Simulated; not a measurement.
# RuOsO2, r2SCAN: a self-consistent calculation at fixed positions

Program: an electronic-structure code (development build), plane waves with its own PAW datasets. The cell is a known structure type with other elements put in, then strained and with its atoms displaced. It was generated, and needn't be a real material.

## Input

Lengths are in Å, energies in eV and positions fractional. Keys for the starting density, mixing and convergence are left out.

```yaml
crystal:
  lattice:
    - [1.415442, 2.459766, -0.011252]
    - [-1.411017, 2.457211, -0.03487]
    - [0.041543, -1.687489, 5.225472]
  atoms:
    - { symbol: Ru, position: [0.561478, 0.457097, 0.47962] }
    - { symbol: Os, position: [0.945798, 0.061481, 0.00264] }
    - { symbol: O, position: [0.141737, 0.226016, 0.701229] }
    - { symbol: O, position: [0.767551, 0.769691, 0.321833] }
kpoints:
  mp_grid: { grid: [7, 7, 4], shift: [0.0, 0.0, 0.0] }
magnetization:
  spin_polarized: false
scf:
  occupations: { method: fermi_dirac }
  lower_state_search: "off"
hamiltonian:
  pseudopotentials: { kind: paw }
  xc: r2scan
basis:
  ecutwfc: 500
```

## Result

- Free energy: -18414.1654 eV per cell, -4603.5414 eV per atom (its zero depends on the PAW datasets)
- Energy extrapolated to zero smearing: -18414.1035 eV per cell
- Valence electrons: 44
- k-points at the start of the run: 99
- Spin: not polarised

Electrons near each atom are the smooth valence density's integral over a sphere (radii in Å: Ru 1.40, Os 1.40, O 0.95). The spheres may overlap, only waves up to 11 Å⁻¹ are summed, and the values aren't ionic charges.

| Atom | Electrons |
|---|---|
| Ru 1 | 17.50 |
| Os 2 | 15.00 |
| O 3 | 6.01 |
| O 4 | 6.18 |

Long-wave Fourier components of the smooth valence density, as its integral over the cell times exp(-iG·r), in electrons:

| h k l | d, Å | Re | Im |
|---|---|---|---|
| 0 0 1 | 5.209 | -4.04 | -1.63 |
| 0 0 2 | 2.604 | 10.3 | 2.74 |
| 1 1 -1 | 2.435 | -1.56 | 1.25 |
| 1 0 0 | 2.425 | 2.17 | 6.04 |
| 0 1 0 | 2.410 | 0.01 | -4.69 |
| 0 1 -1 | 2.352 | 6.71 | -2.01 |
| 1 0 -1 | 2.336 | 5.88 | -3.87 |
| 1 1 0 | 2.332 | 8.08 | -3.04 |
| 1 1 -2 | 2.098 | 17.3 | 0.27 |
| 1 0 1 | 2.082 | 15.6 | 1.10 |
| 0 1 1 | 2.053 | 16.1 | -0.11 |
| 0 1 -2 | 1.950 | 2.30 | -1.22 |
| 1 0 -2 | 1.925 | 2.14 | 5.96 |
| 1 1 1 | 1.915 | 3.70 | 0.70 |

This state isn't known to be the ground state.
